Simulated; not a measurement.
# Dy2Cl2O4H4, PBE: a self-consistent calculation at fixed positions

Program: an electronic-structure code (development build), plane waves with its own PAW datasets. The cell matches entry 4315694 of the Crystallography Open Database, at 1.021 times its volume per atom.

## Input

Lengths are in Å, energies in eV and positions fractional. Keys for the starting density, mixing and convergence are left out.

```yaml
crystal:
  lattice:
    - [6.243594, 0.0, 0.0]
    - [0.0, 3.675012, 0.0]
    - [-2.064088, 0.0, 6.342054]
  atoms:
    - { symbol: Dy, position: [0.28985, 0.25, 0.1169] }
    - { symbol: Dy, position: [0.71015, 0.75, 0.8831] }
    - { symbol: Cl, position: [0.2365, 0.75, 0.4321] }
    - { symbol: Cl, position: [0.7635, 0.25, 0.5679] }
    - { symbol: O, position: [0.1015, 0.75, 0.9096] }
    - { symbol: O, position: [0.8985, 0.25, 0.0904] }
    - { symbol: H, position: [0.1228, 0.75, 0.769] }
    - { symbol: H, position: [0.8772, 0.25, 0.231] }
    - { symbol: O, position: [0.5529, 0.75, 0.1632] }
    - { symbol: O, position: [0.4471, 0.25, 0.8368] }
    - { symbol: H, position: [0.6681, 0.75, 0.3032] }
    - { symbol: H, position: [0.3319, 0.25, 0.6968] }
kpoints:
  mp_grid: { grid: [3, 5, 3], shift: [0.5, 0.0, 0.0] }
magnetization:
  spin_polarized: false
scf:
  occupations: { method: fermi_dirac }
  lower_state_search: "off"
hamiltonian:
  pseudopotentials: { kind: paw }
  xc: pbe
basis:
  ecutwfc: 420
```

## Result

- Free energy: -25708.4442 eV per cell, -2142.3704 eV per atom (its zero depends on the PAW datasets)
- Energy extrapolated to zero smearing: -25707.6462 eV per cell
- Valence electrons: 82
- k-points at the start of the run: 15
- Spin: not polarised

Electrons near each atom are the smooth valence density's integral over a sphere (radii in Å: Dy 1.40, Cl 1.28, O 0.95, H 0.66). The spheres may overlap, only waves up to 11 Å⁻¹ are summed, and the values aren't ionic charges.

| Atom | Electrons |
|---|---|
| Dy 1 | 17.78 |
| Dy 2 | 17.78 |
| Cl 3 | 6.23 |
| Cl 4 | 6.23 |
| O 5 | 5.84 |
| O 6 | 5.84 |
| H 7 | 1.00 |
| H 8 | 1.00 |
| O 9 | 5.84 |
| O 10 | 5.84 |
| H 11 | 1.00 |
| H 12 | 1.00 |

Long-wave Fourier components of the smooth valence density, as its integral over the cell times exp(-iG·r), in electrons:

| h k l | d, Å | Re | Im |
|---|---|---|---|
| 0 0 1 | 6.342 | 30.1 | 0.00 |
| 1 0 0 | 5.937 | -8.75 | 0.00 |
| 1 0 -1 | 5.213 | 12.7 | 0.00 |
| 1 0 1 | 3.789 | -18.5 | 0.00 |
| 1 0 -2 | 3.245 | 18.9 | 0.00 |
| 0 1 1 | 3.180 | -11.4 | 0.00 |
| 0 1 -1 | 3.180 | 11.4 | 0.00 |
| 0 0 2 | 3.171 | 5.48 | 0.00 |
| 1 1 0 | 3.125 | -15.3 | 0.00 |
| 1 -1 0 | 3.125 | 15.3 | 0.00 |
| 2 0 -1 | 3.079 | -11.7 | 0.00 |
| 1 1 -1 | 3.004 | -13.1 | 0.00 |
| 1 -1 -1 | 3.004 | 13.1 | 0.00 |
| 2 0 0 | 2.969 | -19.5 | 0.00 |

This state isn't known to be the ground state.
